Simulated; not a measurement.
# Au2Sc2As4, HSE06: a self-consistent calculation at fixed positions

Program: an electronic-structure code (development build), plane waves with its own PAW datasets. The cell is a known structure type with other elements put in, then strained and with its atoms displaced. It was generated, and needn't be a real material.

## Input

Lengths are in Å, energies in eV and positions fractional. Keys for the starting density, mixing and convergence are left out.

```yaml
crystal:
  lattice:
    - [1.892214, 3.295697, -0.000279]
    - [-1.899801, 3.300077, 0.003917]
    - [-0.015995, 0.008008, 14.466782]
  atoms:
    - { symbol: Au, position: [0.318695, 0.332563, 0.248116] }
    - { symbol: Au, position: [0.659318, 0.666778, 0.750464] }
    - { symbol: Sc, position: [0.013104, 0.002315, 4.4e-05] }
    - { symbol: Sc, position: [0.000229, 0.999086, 0.50097] }
    - { symbol: As, position: [0.34546, 0.31835, 0.079282] }
    - { symbol: As, position: [0.658734, 0.672182, 0.579773] }
    - { symbol: As, position: [0.335196, 0.332288, 0.416243] }
    - { symbol: As, position: [0.660188, 0.660563, 0.918079] }
kpoints:
  mp_grid: { grid: [3, 3, 1], shift: [0, 0, 0] }
magnetization:
  spin_polarized: false
scf:
  occupations: { method: fermi_dirac }
hamiltonian:
  pseudopotentials: { kind: paw }
  xc: hse06
basis:
  ecutwfc: 420
```

## Result

The hybrid ran on the mesh above. Its free energy and density were then corrected to a 6×6×2 mesh, by adding the change that a PBE run showed between the two meshes.

- Free energy: -50004.6559 eV per cell, -6250.5820 eV per atom (its zero depends on the PAW datasets)
- Valence electrons: 120
- k-points at the start of the run: 5
- Spin: not polarised

Electrons near each atom are the smooth valence density's integral over a sphere (radii in Å: Au 1.40, Sc 1.40, As 1.40). The spheres may overlap, only waves up to 11 Å⁻¹ are summed, and the values aren't ionic charges.

| Atom | Electrons |
|---|---|
| Au 1 | 17.82 |
| Au 2 | 17.81 |
| Sc 3 | 10.14 |
| Sc 4 | 10.11 |
| As 5 | 14.35 |
| As 6 | 14.33 |
| As 7 | 14.29 |
| As 8 | 14.33 |

Long-wave Fourier components of the smooth valence density, as its integral over the cell times exp(-iG·r), in electrons:

| h k l | d, Å | Re | Im |
|---|---|---|---|
| 0 0 1 | 14.467 | 0.38 | -0.04 |
| 0 0 2 | 7.233 | 13.7 | 0.16 |
| 0 0 3 | 4.822 | -0.13 | 0.15 |
| 0 0 4 | 3.617 | 21.6 | -0.57 |
| 1 1 0 | 3.298 | -20.2 | -2.14 |
| 0 1 0 | 3.291 | -19.4 | -0.62 |
| 1 0 0 | 3.284 | -21.4 | -1.41 |
| 1 1 1 | 3.216 | 39.2 | 1.26 |
| 1 1 -1 | 3.215 | -38.8 | -2.85 |
| 0 1 1 | 3.211 | -39.4 | -1.58 |
| 0 1 -1 | 3.207 | 39.4 | -0.71 |
| 1 0 -1 | 3.204 | 38.2 | 0.96 |
| 1 0 1 | 3.202 | -39.3 | -1.91 |
| 1 1 2 | 3.002 | 15.0 | 0.36 |

This state isn't known to be the ground state.
